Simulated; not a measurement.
# GaP, HSE06 with spin-orbit coupling: a self-consistent calculation at fixed positions

Program: an electronic-structure code (development build), plane waves with its own PAW datasets. The cell is strained, with displaced atoms. It was generated, and needn't be a real material.

## Input

Lengths are in Å, energies in eV and positions fractional. Keys for the starting density, mixing and convergence are left out.

```yaml
crystal:
  lattice:
    - [-0.013236, 2.784875, 2.762278]
    - [2.758119, 0.014782, 2.73426]
    - [2.798944, 2.797682, -0.026044]
  atoms:
    - { symbol: Ga, position: [0.019628, 0.970733, 0.000864] }
    - { symbol: P, position: [0.247022, 0.242579, 0.269864] }
kpoints:
  mp_grid: { grid: [3, 3, 3], shift: [0, 0, 0] }
magnetization:
  noncollinear: true
  spin_orbit: true
scf:
  occupations: { method: fermi_dirac }
hamiltonian:
  pseudopotentials: { kind: paw_fr }
  xc: hse06
basis:
  ecutwfc: 420
```

## Result

The hybrid ran on the mesh above. Its free energy and density were then corrected to a 6×6×6 mesh, by adding the change that a PBE run showed between the two meshes.

- Free energy: -4539.9212 eV per cell, -2269.9606 eV per atom (its zero depends on the PAW datasets)
- Valence electrons: 18
- k-points at the start of the run: 14
- Spin: spinor wavefunctions, with every site's spin moment under 0.01 μB

Electrons near each atom are the smooth valence density's integral over a sphere (radii in Å: Ga 1.40, P 1.39). The spheres may overlap, only waves up to 11 Å⁻¹ are summed, and the values aren't ionic charges.

| Atom | Electrons |
|---|---|
| Ga 1 | 12.13 |
| P 2 | 4.61 |

Long-wave Fourier components of the smooth valence density, as its integral over the cell times exp(-iG·r), in electrons:

| h k l | d, Å | Re | Im |
|---|---|---|---|
| 0 0 1 | 3.237 | 9.16 | -2.18 |
| 1 0 0 | 3.217 | 9.36 | -3.24 |
| 1 1 1 | 3.196 | 9.47 | 2.57 |
| 0 1 0 | 3.174 | 9.27 | -0.35 |
| 0 1 1 | 2.785 | 7.06 | 1.66 |
| 1 0 1 | 2.784 | 7.14 | -0.97 |
| 1 1 0 | 2.761 | 7.19 | 0.43 |
| 1 0 -1 | 1.980 | 7.11 | -0.79 |
| 1 1 2 | 1.979 | 7.14 | 0.31 |
| 2 1 1 | 1.961 | 7.10 | -0.48 |
| 0 1 -1 | 1.960 | 6.92 | 1.32 |
| 1 -1 0 | 1.959 | 6.75 | -2.09 |
| 1 2 1 | 1.942 | 6.80 | 1.62 |
| 0 1 2 | 1.691 | 5.90 | 0.95 |

This state isn't known to be the ground state.
